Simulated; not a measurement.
# K2Pt2, PBE: a self-consistent calculation at fixed positions

Program: an electronic-structure code (development build), plane waves with its own PAW datasets. The cell is a known structure type with other elements put in, at an estimated volume. It was generated, and needn't be a real material.

## Input

Lengths are in Å, energies in eV and positions fractional. Keys for the starting density, mixing and convergence are left out.

```yaml
crystal:
  lattice:
    - [4.796475, 0.0, 0.0]
    - [0.0, 4.796475, 0.0]
    - [0.0, 0.0, 4.5327]
  atoms:
    - { symbol: K, position: [0.0, 0.5, 0.5] }
    - { symbol: K, position: [0.5, 0.0, 0.5] }
    - { symbol: Pt, position: [0.0, 0.0, 0.0] }
    - { symbol: Pt, position: [0.5, 0.5, 0.0] }
kpoints:
  mp_grid: { grid: [4, 4, 4], shift: [0.0, 0.0, 0.5] }
magnetization:
  spin_polarized: false
scf:
  occupations: { method: cold, width: 0.049 }
  lower_state_search: "off"
hamiltonian:
  pseudopotentials: { kind: paw }
  xc: pbe
basis:
  ecutwfc: 420
```

## Result

- Free energy: -28119.8949 eV per cell, -7029.9737 eV per atom (its zero depends on the PAW datasets)
- Energy extrapolated to zero smearing: -28119.8960 eV per cell
- Valence electrons: 54
- k-points at the start of the run: 12
- Spin: not polarised

Electrons near each atom are the smooth valence density's integral over a sphere (radii in Å: K 1.40, Pt 1.40). The spheres may overlap, only waves up to 11 Å⁻¹ are summed, and the values aren't ionic charges.

| Atom | Electrons |
|---|---|
| K 1 | 7.91 |
| K 2 | 7.91 |
| Pt 3 | 16.70 |
| Pt 4 | 16.70 |

Long-wave Fourier components of the smooth valence density, as its integral over the cell times exp(-iG·r), in electrons:

| h k l | d, Å | Re | Im |
|---|---|---|---|
| 0 0 1 | 4.533 | 15.4 | 0.00 |
| 1 1 0 | 3.392 | 13.0 | 0.00 |
| 1 -1 0 | 3.392 | 13.0 | 0.00 |
| 1 1 1 | 2.716 | 28.8 | 0.00 |
| 1 1 -1 | 2.716 | 28.8 | 0.00 |
| 1 -1 1 | 2.716 | 28.8 | 0.00 |
| 1 -1 -1 | 2.716 | 28.8 | 0.00 |
| 0 2 0 | 2.398 | 25.0 | 0.00 |
| 2 0 0 | 2.398 | 25.0 | 0.00 |
| 0 0 2 | 2.266 | 22.6 | 0.00 |
| 0 2 1 | 2.120 | 7.64 | 0.00 |
| 0 2 -1 | 2.120 | 7.64 | 0.00 |
| 2 0 1 | 2.120 | 7.64 | 0.00 |
| 2 0 -1 | 2.120 | 7.64 | 0.00 |

This state isn't known to be the ground state.
